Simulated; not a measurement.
# NaO2V, a composed functional: a self-consistent calculation at fixed positions

Program: an electronic-structure code (development build), plane waves with its own PAW datasets. The cell is a known structure type with other elements put in, at an estimated volume. It was generated, and needn't be a real material.

## Input

Lengths are in Å, energies in eV and positions fractional. Keys for the starting density, mixing and convergence are left out.

```yaml
crystal:
  lattice:
    - [0.0, 2.721749, 0.0]
    - [3.145952, -1.360875, 0.0]
    - [-0.053278, -1.360875, -5.194812]
  atoms:
    - { symbol: Na, position: [0.0, 0.5, 0.5] }
    - { symbol: O, position: [0.5561, 0.8895, 0.2227] }
    - { symbol: O, position: [0.4439, 0.1105, 0.7773] }
    - { symbol: V, position: [0.0, 0.0, 0.0], spin: 2.0 }
kpoints:
  mp_grid: { grid: [5, 3, 2], shift: [0, 0, 0] }
magnetization:
  spin_polarized: true
scf:
  occupations: { method: gaussian, width: 0.109 }
hamiltonian:
  pseudopotentials: { kind: paw }
  xc:
    exchange: pbe
    correlation: pbe
    exx: { coeff: 0.115, omega: 0.246 }
basis:
  ecutwfc: 420
```

## Result

The hybrid ran on the mesh above. Its free energy and density were then corrected to a 7×6×4 mesh, by adding the change that a PBE run showed between the two meshes.

- Free energy: -5534.9902 eV per cell, -1383.7475 eV per atom (its zero depends on the PAW datasets)
- Valence electrons: 34
- k-points at the start of the run: 16
- Spin: collinear
- Total spin moment of the cell: about 1.4 μB

Electrons near each atom are the smooth valence density's integral over a sphere (radii in Å: Na 1.40, O 0.95, V 1.40). The spheres may overlap, only waves up to 11 Å⁻¹ are summed, and the values aren't ionic charges. The spin moments are the program's own, from other spheres that don't overlap.

| Atom | Electrons | Spin moment, μB |
|---|---|---|
| Na 1 | 8.54 | 0.00 |
| O 2 | 5.83 | -0.03 |
| O 3 | 5.83 | -0.03 |
| V 4 | 13.77 | 1.11 |

Long-wave Fourier components of the smooth valence density, as its integral over the cell times exp(-iG·r), in electrons:

| h k l | d, Å | Re | Im |
|---|---|---|---|
| 0 0 1 | 5.195 | 4.84 | 0.00 |
| 0 1 0 | 3.146 | 8.84 | 0.00 |
| 0 1 -1 | 2.703 | 9.76 | 0.00 |
| 0 1 1 | 2.679 | 20.2 | 0.00 |
| 0 0 2 | 2.597 | 6.01 | 0.00 |
| 1 0 -1 | 2.431 | -2.88 | 0.00 |
| 1 -1 0 | 2.431 | -2.94 | 0.00 |
| 1 -1 -1 | 2.427 | 5.83 | 0.00 |
| 1 0 0 | 2.427 | 5.88 | 0.00 |
| 1 0 -2 | 2.030 | 16.1 | 0.00 |
| 1 -1 1 | 2.030 | 16.0 | 0.00 |
| 1 -1 -2 | 2.022 | 1.51 | 0.00 |
| 1 0 1 | 2.022 | 1.53 | 0.00 |
| 0 1 -2 | 2.013 | -5.29 | 0.00 |

This state isn't known to be the ground state.
